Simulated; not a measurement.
# HoCu, BLYP: a self-consistent calculation at fixed positions

Program: an electronic-structure code (development build), plane waves with its own PAW datasets. The cell is a known structure type with other elements put in, at an estimated volume. It was generated, and needn't be a real material.

## Input

Lengths are in Å, energies in eV and positions fractional. Keys for the starting density, mixing and convergence are left out.

```yaml
crystal:
  lattice:
    - [0.0, 2.484015, 2.484015]
    - [2.484015, 0.0, 2.484015]
    - [2.484015, 2.484015, 0.0]
  atoms:
    - { symbol: Ho, position: [0.0, 0.0, 0.0] }
    - { symbol: Cu, position: [0.5, 0.5, 0.5] }
kpoints:
  mp_grid: { grid: [6, 6, 6], shift: [0.0, 0.0, 0.0] }
magnetization:
  spin_polarized: false
scf:
  occupations: { method: fermi_dirac, width: 0.1491 }
  lower_state_search: "off"
hamiltonian:
  pseudopotentials: { kind: paw }
  xc: blyp
basis:
  ecutwfc: 420
```

## Result

- Free energy: -17971.8140 eV per cell, -8985.9070 eV per atom (its zero depends on the PAW datasets)
- Energy extrapolated to zero smearing: -17971.3234 eV per cell
- Valence electrons: 40
- k-points at the start of the run: 16
- Spin: not polarised

Electrons near each atom are the smooth valence density's integral over a sphere (radii in Å: Ho 1.40, Cu 1.40). The spheres may overlap, only waves up to 11 Å⁻¹ are summed, and the values aren't ionic charges.

| Atom | Electrons |
|---|---|
| Ho 1 | 19.54 |
| Cu 2 | 19.24 |

Long-wave Fourier components of the smooth valence density, as the integral over the cell of the density times exp(-iG·r), in electrons:

| h k l | d, Å | Re | Im |
|---|---|---|---|
| 1 1 1 | 2.868 | -1.06 | 0.00 |
| 0 0 1 | 2.868 | -1.06 | 0.00 |
| 0 1 0 | 2.868 | -1.06 | 0.00 |
| 1 0 0 | 2.868 | -1.06 | 0.00 |
| 0 1 1 | 2.484 | 25.0 | 0.00 |
| 1 0 1 | 2.484 | 25.0 | 0.00 |
| 1 1 0 | 2.484 | 25.0 | 0.00 |
| 0 1 -1 | 1.756 | 18.0 | 0.00 |
| 1 0 -1 | 1.756 | 18.0 | 0.00 |
| 1 1 2 | 1.756 | 18.0 | 0.00 |
| 1 2 1 | 1.756 | 18.0 | 0.00 |
| 1 -1 0 | 1.756 | 18.0 | 0.00 |
| 2 1 1 | 1.756 | 18.0 | 0.00 |
| 0 2 1 | 1.498 | -2.51 | 0.00 |

This state isn't known to be the ground state. Spin polarisation was switched off, and a magnetic state may lie much lower.
